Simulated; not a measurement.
# Mg2B8Os6, PBE: a self-consistent calculation at fixed positions

Program: an electronic-structure code (development build), plane waves with its own PAW datasets. The cell is disordered. It was generated, and needn't be a real material.

## Input

Lengths are in Å, energies in eV and positions fractional. Keys for the starting density, mixing and convergence are left out.

```yaml
crystal:
  lattice:
    - [5.942332, -0.371661, 0.733225]
    - [1.106623, 5.140663, -0.511491]
    - [0.074142, 1.531182, 5.824292]
  atoms:
    - { symbol: Mg, position: [0.193191, 0.408588, 0.707416] }
    - { symbol: Mg, position: [0.543805, 0.654664, 0.113545] }
    - { symbol: B, position: [0.572845, 6.5e-05, 0.582054] }
    - { symbol: B, position: [0.174641, 0.671756, 0.008804] }
    - { symbol: B, position: [0.739875, 0.07832, 0.852804] }
    - { symbol: B, position: [0.670256, 0.240045, 0.110228] }
    - { symbol: B, position: [0.921406, 0.493555, 0.089801] }
    - { symbol: B, position: [0.408984, 0.729515, 0.780378] }
    - { symbol: Os, position: [0.252963, 0.345646, 0.284641] }
    - { symbol: Os, position: [0.845271, 0.237235, 0.419142] }
    - { symbol: B, position: [0.506214, 0.995035, 0.288981] }
    - { symbol: B, position: [0.424893, 0.06218, 0.861316] }
    - { symbol: Os, position: [0.841432, 0.762461, 0.349143] }
    - { symbol: Os, position: [0.05211, 0.083753, 0.047594] }
    - { symbol: Os, position: [0.755196, 0.507222, 0.750746] }
    - { symbol: Os, position: [0.192172, 0.889006, 0.503031] }
kpoints:
  mp_grid: { grid: [3, 4, 3], shift: [0.5, 0.0, 0.0] }
magnetization:
  spin_polarized: false
scf:
  occupations: { method: fermi_dirac }
  lower_state_search: "off"
hamiltonian:
  pseudopotentials: { kind: paw }
  xc: pbe
basis:
  ecutwfc: 420
```

## Result

- Free energy: -73390.9220 eV per cell, -4586.9326 eV per atom (its zero depends on the PAW datasets)
- Energy extrapolated to zero smearing: -73390.7654 eV per cell
- Valence electrons: 140
- k-points at the start of the run: 19
- Spin: not polarised

Electrons near each atom are the smooth valence density's integral over a sphere (radii in Å: Mg 1.40, B 1.15, Os 1.40). The spheres may overlap, only waves up to 11 Å⁻¹ are summed, and the values aren't ionic charges.

| Atom | Electrons |
|---|---|
| Mg 1 | 9.54 |
| Mg 2 | 9.86 |
| B 3 | 2.95 |
| B 4 | 2.93 |
| B 5 | 2.81 |
| B 6 | 3.02 |
| B 7 | 3.14 |
| B 8 | 3.09 |
| Os 9 | 15.09 |
| Os 10 | 15.27 |
| B 11 | 3.12 |
| B 12 | 2.85 |
| Os 13 | 15.18 |
| Os 14 | 15.16 |
| Os 15 | 15.03 |
| Os 16 | 14.93 |

Long-wave Fourier components of the smooth valence density, as its integral over the cell times exp(-iG·r), in electrons:

| h k l | d, Å | Re | Im |
|---|---|---|---|
| 0 0 1 | 5.921 | -11.8 | -16.4 |
| 1 0 0 | 5.917 | 20.7 | 1.91 |
| 0 1 0 | 5.181 | -4.16 | -5.80 |
| 1 0 1 | 4.401 | -9.12 | -6.49 |
| 0 1 1 | 4.209 | -4.64 | -12.3 |
| 1 1 0 | 4.152 | 1.93 | -18.3 |
| 1 0 -1 | 3.999 | -6.29 | 4.75 |
| 1 1 1 | 3.733 | 10.0 | -6.71 |
| 1 -1 0 | 3.685 | 14.0 | 2.41 |
| 0 1 -1 | 3.649 | -2.51 | 8.10 |
| 1 -1 -1 | 3.190 | 4.05 | 22.9 |
| 1 1 -1 | 3.142 | -4.82 | -8.97 |
| 1 -1 1 | 3.071 | 20.5 | -7.84 |
| 0 0 2 | 2.961 | -4.09 | 3.93 |

This state isn't known to be the ground state.
